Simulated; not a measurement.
# Lu2P2O8, PBEsol with spin-orbit coupling: a self-consistent calculation at fixed positions

Program: an electronic-structure code (development build), plane waves with its own PAW datasets. The cell matches entry 9013514 of the Crystallography Open Database, at 0.974 times its volume per atom.

## Input

Lengths are in Å, energies in eV and positions fractional. Keys for the starting density, mixing and convergence are left out.

```yaml
crystal:
  lattice:
    - [-3.379259, 3.379259, 2.96723]
    - [3.379259, -3.379259, 2.96723]
    - [3.379259, 3.379259, -2.96723]
  atoms:
    - { symbol: Lu, position: [0.875, 0.125, 0.75] }
    - { symbol: Lu, position: [0.125, 0.875, 0.25] }
    - { symbol: P, position: [0.625, 0.375, 0.25] }
    - { symbol: P, position: [0.375, 0.625, 0.75] }
    - { symbol: O, position: [0.6462, 0.2185, 0.4277] }
    - { symbol: O, position: [0.2185, 0.2908, 0.5723] }
    - { symbol: O, position: [0.2908, 0.2185, 0.0723] }
    - { symbol: O, position: [0.2185, 0.6462, 0.9277] }
    - { symbol: O, position: [0.3538, 0.7815, 0.5723] }
    - { symbol: O, position: [0.7815, 0.3538, 0.0723] }
    - { symbol: O, position: [0.7092, 0.7815, 0.9277] }
    - { symbol: O, position: [0.7815, 0.7092, 0.4277] }
kpoints:
  mp_grid: { grid: [4, 4, 4], shift: [0.0, 0.0, 0.0] }
magnetization:
  noncollinear: true
  spin_orbit: true
scf:
  occupations: { method: fermi_dirac }
hamiltonian:
  pseudopotentials: { kind: paw_fr }
  xc: pbesol
basis:
  ecutwfc: 420
```

## Result

- Free energy: -35239.4535 eV per cell, -2936.6211 eV per atom (its zero depends on the PAW datasets)
- Energy extrapolated to zero smearing: -35239.4535 eV per cell
- Valence electrons: 108
- k-points at the start of the run: 13
- Spin: spinor wavefunctions, with every site's spin moment under 0.01 μB

Electrons near each atom are the smooth valence density's integral over a sphere (radii in Å: Lu 1.40, P 1.39, O 0.95). The spheres may overlap, only waves up to 11 Å⁻¹ are summed, and the values aren't ionic charges.

| Atom | Electrons |
|---|---|
| Lu 1 | 23.02 |
| Lu 2 | 23.02 |
| P 3 | 10.29 |
| P 4 | 10.29 |
| O 5 | 5.95 |
| O 6 | 5.95 |
| O 7 | 5.95 |
| O 8 | 5.95 |
| O 9 | 5.95 |
| O 10 | 5.95 |
| O 11 | 5.95 |
| O 12 | 5.95 |

Long-wave Fourier components of the smooth valence density, as its integral over the cell times exp(-iG·r), in electrons:

| h k l | d, Å | Re | Im |
|---|---|---|---|
| 0 1 0 | 4.459 | 19.9 | 0.00 |
| 0 1 -1 | 4.459 | -19.9 | 0.00 |
| 1 0 0 | 4.459 | 19.9 | 0.00 |
| 1 0 -1 | 4.459 | 19.9 | 0.00 |
| 1 -1 -1 | 3.379 | 47.8 | 0.00 |
| 1 -1 1 | 3.379 | -47.8 | 0.00 |
| 0 1 1 | 2.693 | 11.9 | 0.00 |
| 1 -2 0 | 2.693 | -11.9 | 0.00 |
| 1 -2 1 | 2.693 | -11.9 | 0.00 |
| 2 -1 0 | 2.693 | -11.9 | 0.00 |
| 2 -1 -1 | 2.693 | 11.9 | 0.00 |
| 0 1 -2 | 2.693 | -11.9 | 0.00 |
| 1 0 1 | 2.693 | -11.9 | 0.00 |
| 1 0 -2 | 2.693 | -11.9 | 0.00 |

This state isn't known to be the ground state.
